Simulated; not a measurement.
# Sr2F2Cl2, a composed functional: a self-consistent calculation at fixed positions

Program: an electronic-structure code (development build), plane waves with its own PAW datasets. The cell is a known structure type with other elements put in, then strained and with its atoms displaced. It was generated, and needn't be a real material.

## Input

Lengths are in Å, energies in eV and positions fractional. Keys for the starting density, mixing and convergence are left out.

```yaml
crystal:
  lattice:
    - [4.315098, 0.044208, -0.016035]
    - [0.044208, 4.343183, 0.030074]
    - [-0.026365, 0.04945, 6.908189]
  atoms:
    - { symbol: Sr, position: [0.201925, 0.229717, 0.215871] }
    - { symbol: Sr, position: [0.733367, 0.781522, 0.83643] }
    - { symbol: F, position: [0.732952, 0.248389, 0.988474] }
    - { symbol: F, position: [0.2141, 0.707104, 0.996241] }
    - { symbol: Cl, position: [0.303554, 0.246723, 0.666474] }
    - { symbol: Cl, position: [0.716501, 0.79244, 0.376791] }
kpoints:
  mp_grid: { grid: [4, 4, 3], shift: [0.0, 0.0, 0.5] }
magnetization:
  spin_polarized: false
scf:
  occupations: { method: fermi_dirac }
  lower_state_search: "off"
hamiltonian:
  pseudopotentials: { kind: paw }
  xc: { exchange: { slater: 0.33, pbe: 0.67 }, correlation: pbesol }
basis:
  ecutwfc: 420
```

## Result

- Free energy: -10755.2773 eV per cell, -1792.5462 eV per atom (its zero depends on the PAW datasets)
- Energy extrapolated to zero smearing: -10755.2773 eV per cell
- Valence electrons: 48
- k-points at the start of the run: 26
- Spin: not polarised

Electrons near each atom are the smooth valence density's integral over a sphere (radii in Å: Sr 1.40, F 0.96, Cl 1.28). The spheres may overlap, only waves up to 11 Å⁻¹ are summed, and the values aren't ionic charges.

| Atom | Electrons |
|---|---|
| Sr 1 | 7.94 |
| Sr 2 | 8.06 |
| F 3 | 6.71 |
| F 4 | 6.70 |
| Cl 5 | 6.21 |
| Cl 6 | 6.20 |

Long-wave Fourier components of the smooth valence density, as its integral over the cell times exp(-iG·r), in electrons:

| h k l | d, Å | Re | Im |
|---|---|---|---|
| 0 0 1 | 6.907 | 11.9 | 0.80 |
| 0 1 0 | 4.342 | 1.96 | -0.48 |
| 1 0 0 | 4.314 | -0.79 | 0.57 |
| 0 1 1 | 3.700 | -4.78 | 0.13 |
| 1 0 -1 | 3.672 | 5.86 | 3.72 |
| 0 1 -1 | 3.653 | 1.28 | 1.21 |
| 1 0 1 | 3.647 | -1.45 | -1.92 |
| 0 0 2 | 3.454 | 2.36 | 4.21 |
| 1 1 0 | 3.092 | -5.83 | 3.14 |
| 1 -1 0 | 3.030 | 4.55 | 2.32 |
| 1 1 1 | 2.827 | 7.85 | 2.60 |
| 1 1 -1 | 2.818 | 13.7 | 2.14 |
| 1 -1 -1 | 2.790 | -12.7 | 0.59 |
| 1 -1 1 | 2.759 | -9.36 | -0.45 |

This state isn't known to be the ground state.
